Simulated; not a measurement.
# S, PBE: a self-consistent calculation at fixed positions

Program: an electronic-structure code (development build), plane waves with its own PAW datasets. The system is an isolated atom, molecule or cluster in a periodic box.

## Input

Lengths are in Å, energies in eV and positions fractional. Keys for the starting density, mixing and convergence are left out.

```yaml
crystal:
  lattice:
    - [5.52475, 0.0, 0.0]
    - [0.0, 7.495594, 0.0]
    - [0.0, 0.0, 8.478455]
  atoms:
    - { symbol: S, position: [0.081766, 0.165836, 0.021543] }
kpoints:
  mp_grid: { grid: [1, 1, 1], shift: [0.0, 0.0, 0.0] }
magnetization:
  spin_polarized: false
scf:
  occupations: { method: fermi_dirac }
  lower_state_search: "off"
hamiltonian:
  pseudopotentials: { kind: paw }
  xc: pbe
basis:
  ecutwfc: 420
```

## Result

- Free energy: -898.2889 eV per cell, -898.2889 eV per atom (its zero depends on the PAW datasets)
- Energy extrapolated to zero smearing: -898.0983 eV per cell
- Valence electrons: 6
- k-points at the start of the run: 1
- Spin: not polarised

Electrons near each atom are the smooth valence density's integral over a sphere (radii in Å: S 1.32). The spheres may overlap, only waves up to 11 Å⁻¹ are summed, and the values aren't ionic charges.

| Atom | Electrons |
|---|---|
| S 1 | 4.70 |

Long-wave Fourier components of the smooth valence density, as its integral over the cell times exp(-iG·r), in electrons:

| h k l | d, Å | Re | Im |
|---|---|---|---|
| 0 0 1 | 8.479 | 5.29 | -0.72 |
| 0 1 0 | 7.496 | 2.61 | -4.46 |
| 0 1 1 | 5.616 | 1.77 | -4.26 |
| 0 1 -1 | 5.616 | 2.85 | -3.63 |
| 1 0 0 | 5.525 | 4.02 | -2.27 |
| 1 0 1 | 4.629 | 3.29 | -2.49 |
| 1 0 -1 | 4.629 | 3.83 | -1.52 |
| 1 1 0 | 4.447 | 0.06 | -4.00 |
| 1 -1 0 | 4.447 | 3.45 | 2.02 |
| 0 0 2 | 4.239 | 3.67 | -1.02 |
| 1 1 1 | 3.938 | -0.43 | -3.56 |
| 1 1 -1 | 3.938 | 0.54 | -3.54 |
| 1 -1 1 | 3.938 | 3.31 | 1.37 |
| 1 -1 -1 | 3.938 | 2.82 | 2.21 |

This state isn't known to be the ground state.
